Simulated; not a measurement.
# LaHg3, PBE with spin-orbit coupling: a self-consistent calculation at fixed positions

Program: an electronic-structure code (development build), plane waves with its own PAW datasets. The cell is a known structure type with other elements put in, then strained and with its atoms displaced. It was generated, and needn't be a real material.

## Input

Lengths are in Å, energies in eV and positions fractional. Keys for the starting density, mixing and convergence are left out.

```yaml
crystal:
  lattice:
    - [4.685661, -0.044213, 0.025309]
    - [-0.044213, 4.969222, -0.055124]
    - [0.025309, -0.055124, 4.896756]
  atoms:
    - { symbol: La, position: [0.021761, 0.985372, 0.015573] }
    - { symbol: Hg, position: [0.952056, 0.522765, 0.527098] }
    - { symbol: Hg, position: [0.491641, 0.98886, 0.53648] }
    - { symbol: Hg, position: [0.526742, 0.497024, 0.025258] }
kpoints:
  mp_grid: { grid: [4, 4, 4], shift: [0.5, 0.0, 0.0] }
magnetization:
  noncollinear: true
  spin_orbit: true
scf:
  occupations: { method: fermi_dirac }
hamiltonian:
  pseudopotentials: { kind: paw_fr }
  xc: pbe
basis:
  ecutwfc: 420
```

## Result

- Free energy: -47819.1435 eV per cell, -11954.7859 eV per atom (its zero depends on the PAW datasets)
- Energy extrapolated to zero smearing: -47819.0708 eV per cell
- Valence electrons: 71
- k-points at the start of the run: 32
- Spin: spinor wavefunctions, with every site's spin moment under 0.01 μB

Electrons near each atom are the smooth valence density's integral over a sphere (radii in Å: La 1.40, Hg 1.40). The spheres may overlap, only waves up to 11 Å⁻¹ are summed, and the values aren't ionic charges.

| Atom | Electrons |
|---|---|
| La 1 | 8.12 |
| Hg 2 | 18.54 |
| Hg 3 | 18.56 |
| Hg 4 | 18.55 |

Long-wave Fourier components of the smooth valence density, as its integral over the cell times exp(-iG·r), in electrons:

| h k l | d, Å | Re | Im |
|---|---|---|---|
| 0 1 0 | 4.968 | -9.36 | 3.90 |
| 0 0 1 | 4.896 | -9.03 | 3.27 |
| 1 0 0 | 4.685 | -9.99 | 5.72 |
| 0 1 -1 | 3.526 | -8.32 | -5.31 |
| 0 1 1 | 3.449 | -9.38 | -0.14 |
| 1 -1 0 | 3.440 | -8.03 | -9.40 |
| 1 0 1 | 3.402 | -8.48 | -0.87 |
| 1 1 0 | 3.378 | -8.85 | -6.04 |
| 1 0 -1 | 3.368 | -8.01 | -2.44 |
| 1 -1 1 | 2.845 | 37.6 | -4.85 |
| 1 1 -1 | 2.790 | 37.2 | 8.09 |
| 1 -1 -1 | 2.785 | 36.0 | 8.43 |
| 1 1 1 | 2.770 | 37.6 | -5.40 |
| 0 2 0 | 2.484 | 33.3 | -0.59 |

This state isn't known to be the ground state.
